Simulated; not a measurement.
# Br2Na2, PBE: a self-consistent calculation at fixed positions

Program: an electronic-structure code (development build), plane waves with its own PAW datasets. The cell is a known structure type with other elements put in, then strained and with its atoms displaced. It was generated, and needn't be a real material.

## Input

Lengths are in Å, energies in eV and positions fractional. Keys for the starting density, mixing and convergence are left out.

```yaml
crystal:
  lattice:
    - [-0.007725, 3.839533, 3.833352]
    - [3.808591, -0.003601, 3.829228]
    - [3.818891, 3.845709, -0.013901]
  atoms:
    - { symbol: Br, position: [0.521886, 0.458891, 0.507327] }
    - { symbol: Br, position: [0.678768, 0.765656, 0.720778] }
    - { symbol: Na, position: [0.030601, 0.978615, 0.989133] }
    - { symbol: Na, position: [0.23313, 0.320739, 0.208135] }
kpoints:
  mp_grid: { grid: [4, 4, 4], shift: [0.5, 0.5, 0.5] }
magnetization:
  spin_polarized: false
scf:
  occupations: { method: fermi_dirac }
  lower_state_search: "off"
hamiltonian:
  pseudopotentials: { kind: paw }
  xc: pbe
basis:
  ecutwfc: 420
```

## Result

- Free energy: -8542.7486 eV per cell, -2135.6871 eV per atom (its zero depends on the PAW datasets)
- Energy extrapolated to zero smearing: -8542.7478 eV per cell
- Valence electrons: 32
- k-points at the start of the run: 32
- Spin: not polarised

Electrons near each atom are the smooth valence density's integral over a sphere (radii in Å: Br 1.40, Na 1.40). The spheres may overlap, only waves up to 11 Å⁻¹ are summed, and the values aren't ionic charges.

| Atom | Electrons |
|---|---|
| Br 1 | 6.08 |
| Br 2 | 6.09 |
| Na 3 | 8.14 |
| Na 4 | 8.13 |

Long-wave Fourier components of the smooth valence density, as the integral over the cell of the density times exp(-iG·r), in electrons:

| h k l | d, Å | Re | Im |
|---|---|---|---|
| 0 0 1 | 4.438 | 3.70 | -1.72 |
| 1 0 0 | 4.429 | 1.21 | -3.86 |
| 0 1 0 | 4.422 | -0.04 | -2.16 |
| 1 1 1 | 4.417 | 5.67 | 2.96 |
| 1 0 1 | 3.844 | 1.15 | -6.67 |
| 1 1 0 | 3.838 | 0.62 | 1.06 |
| 0 1 1 | 3.818 | -0.12 | 3.29 |
| 0 1 -1 | 2.720 | 15.6 | -3.68 |
| 1 0 -1 | 2.713 | 16.9 | -2.24 |
| 2 1 1 | 2.713 | 16.2 | 0.79 |
| 1 1 2 | 2.710 | 16.6 | 3.25 |
| 1 -1 0 | 2.708 | 15.5 | 1.60 |
| 1 2 1 | 2.700 | 16.0 | -0.54 |
| 1 0 2 | 2.320 | 2.03 | 3.71 |

This state isn't known to be the ground state.
